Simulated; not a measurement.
# Re2O4, r2SCAN: a self-consistent calculation at fixed positions

Program: an electronic-structure code (development build), plane waves with its own PAW datasets. The cell is a known structure type with other elements put in, at an estimated volume. It was generated, and needn't be a real material.

## Input

Lengths are in Å, energies in eV and positions fractional. Keys for the starting density, mixing and convergence are left out.

```yaml
crystal:
  lattice:
    - [4.73423042, 0.0, 0.0]
    - [0.0, 4.73423042, 0.0]
    - [0.0, 0.0, 3.1120543]
  atoms:
    - { symbol: Re, position: [0.0, 0.0, 0.0], spin: 3.0 }
    - { symbol: Re, position: [0.5, 0.5, 0.5], spin: 3.0 }
    - { symbol: O, position: [0.304, 0.304, 0.0] }
    - { symbol: O, position: [0.696, 0.696, 0.0] }
    - { symbol: O, position: [0.804, 0.196, 0.5] }
    - { symbol: O, position: [0.196, 0.804, 0.5] }
kpoints:
  mp_grid: { grid: [4, 4, 6], shift: [0.0, 0.0, 0.0] }
magnetization:
  spin_polarized: true
scf:
  occupations: { method: gaussian, width: 0.0318 }
hamiltonian:
  pseudopotentials: { kind: paw }
  xc: r2scan
basis:
  ecutwfc: 500
```

## Result

- Free energy: -24034.2276 eV per cell, -4005.7046 eV per atom (its zero depends on the PAW datasets)
- Energy extrapolated to zero smearing: -24034.2273 eV per cell
- Valence electrons: 54
- k-points at the start of the run: 52 (the crystal's symmetry wasn't imposed)
- Spin: collinear
- Total spin moment of the cell: about 0.0 μB

Electrons near each atom are the smooth valence density's integral over a sphere (radii in Å: Re 1.40, O 0.95). The spheres may overlap, only waves up to 11 Å⁻¹ are summed, and the values aren't ionic charges. The spin moments are the program's own, from other spheres that don't overlap.

| Atom | Electrons | Spin moment, μB |
|---|---|---|
| Re 1 | 13.88 | -1.33 |
| Re 2 | 13.88 | 1.33 |
| O 3 | 5.81 | 0.07 |
| O 4 | 5.81 | 0.07 |
| O 5 | 5.81 | -0.07 |
| O 6 | 5.81 | -0.07 |

Long-wave Fourier components of the smooth valence density, as its integral over the cell times exp(-iG·r), in electrons:

| h k l | d, Å | Re | Im |
|---|---|---|---|
| 1 1 0 | 3.348 | 19.9 | 0.00 |
| 1 -1 0 | 3.348 | 19.9 | 0.00 |
| 0 1 1 | 2.600 | 8.46 | 0.00 |
| 0 1 -1 | 2.600 | 8.46 | 0.00 |
| 1 0 1 | 2.600 | 8.46 | 0.00 |
| 1 0 -1 | 2.600 | 8.46 | 0.00 |
| 0 2 0 | 2.367 | 0.78 | 0.00 |
| 2 0 0 | 2.367 | 0.78 | 0.00 |
| 1 1 1 | 2.279 | -12.6 | 0.00 |
| 1 1 -1 | 2.279 | -12.6 | 0.00 |
| 1 -1 1 | 2.279 | 12.6 | 0.00 |
| 1 -1 -1 | 2.279 | 12.6 | 0.00 |
| 1 2 0 | 2.117 | 7.75 | 0.00 |
| 1 -2 0 | 2.117 | -7.75 | 0.00 |

This state isn't known to be the ground state.
